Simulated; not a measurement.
# H2Te6, r2SCAN: a self-consistent calculation at fixed positions

Program: an electronic-structure code (development build), plane waves with its own PAW datasets. The cell is a known structure type with other elements put in, at an estimated volume, with no exact symmetry. It was generated, and needn't be a real material.

## Input

Lengths are in Å, energies in eV and positions fractional. Keys for the starting density, mixing and convergence are left out.

```yaml
crystal:
  lattice:
    - [3.23170811, 5.60119385, 0.00266969]
    - [-3.24354574, 5.60802816, -0.00856718]
    - [0.01029113, -0.00311876, 5.93609918]
  atoms:
    - { symbol: H, position: [0.97083, 0.013205, 0.979976] }
    - { symbol: H, position: [0.025318, 0.001148, 0.520833] }
    - { symbol: Te, position: [0.310178, 0.682001, 0.249559] }
    - { symbol: Te, position: [0.34496, 0.993043, 0.765719] }
    - { symbol: Te, position: [0.003973, 0.31835, 0.243474] }
    - { symbol: Te, position: [0.679137, 0.305732, 0.743107] }
    - { symbol: Te, position: [0.692069, 0.982865, 0.256112] }
    - { symbol: Te, position: [0.999733, 0.677324, 0.737433] }
kpoints:
  mp_grid: { grid: [3, 3, 3], shift: [0.5, 0.5, 0.0] }
magnetization:
  spin_polarized: false
scf:
  occupations: { method: fermi_dirac, width: 0.0893 }
  lower_state_search: "off"
hamiltonian:
  pseudopotentials: { kind: paw }
  xc: r2scan
basis:
  ecutwfc: 500
```

## Result

- Free energy: -41993.7097 eV per cell, -5249.2137 eV per atom (its zero depends on the PAW datasets)
- Energy extrapolated to zero smearing: -41993.6486 eV per cell
- Valence electrons: 98
- k-points at the start of the run: 14
- Spin: not polarised

Electrons near each atom are the smooth valence density's integral over a sphere (radii in Å: H 0.66, Te 1.40). The spheres may overlap, only waves up to 11 Å⁻¹ are summed, and the values aren't ionic charges.

| Atom | Electrons |
|---|---|
| H 1 | 0.48 |
| H 2 | 0.48 |
| Te 3 | 13.80 |
| Te 4 | 13.81 |
| Te 5 | 13.80 |
| Te 6 | 13.81 |
| Te 7 | 13.81 |
| Te 8 | 13.81 |

Long-wave Fourier components of the smooth valence density, as its integral over the cell times exp(-iG·r), in electrons:

| h k l | d, Å | Re | Im |
|---|---|---|---|
| 0 0 1 | 5.936 | -0.25 | 0.12 |
| 0 1 0 | 5.612 | 6.74 | 1.39 |
| 1 1 0 | 5.605 | 3.42 | 2.35 |
| 1 0 0 | 5.602 | 5.43 | 0.77 |
| 0 1 -1 | 4.085 | -0.21 | -1.57 |
| 1 0 1 | 4.079 | -1.88 | -4.50 |
| 1 1 -1 | 4.077 | 0.49 | -1.79 |
| 1 1 1 | 4.073 | -1.82 | -3.15 |
| 0 1 1 | 4.071 | 2.32 | -0.03 |
| 1 0 -1 | 4.069 | 0.44 | 1.30 |
| 1 2 0 | 3.239 | -28.3 | -1.43 |
| 1 -1 0 | 3.238 | -29.2 | 1.99 |
| 2 1 0 | 3.233 | -26.6 | 0.88 |
| 0 0 2 | 2.968 | -53.7 | -0.54 |

This state isn't known to be the ground state.
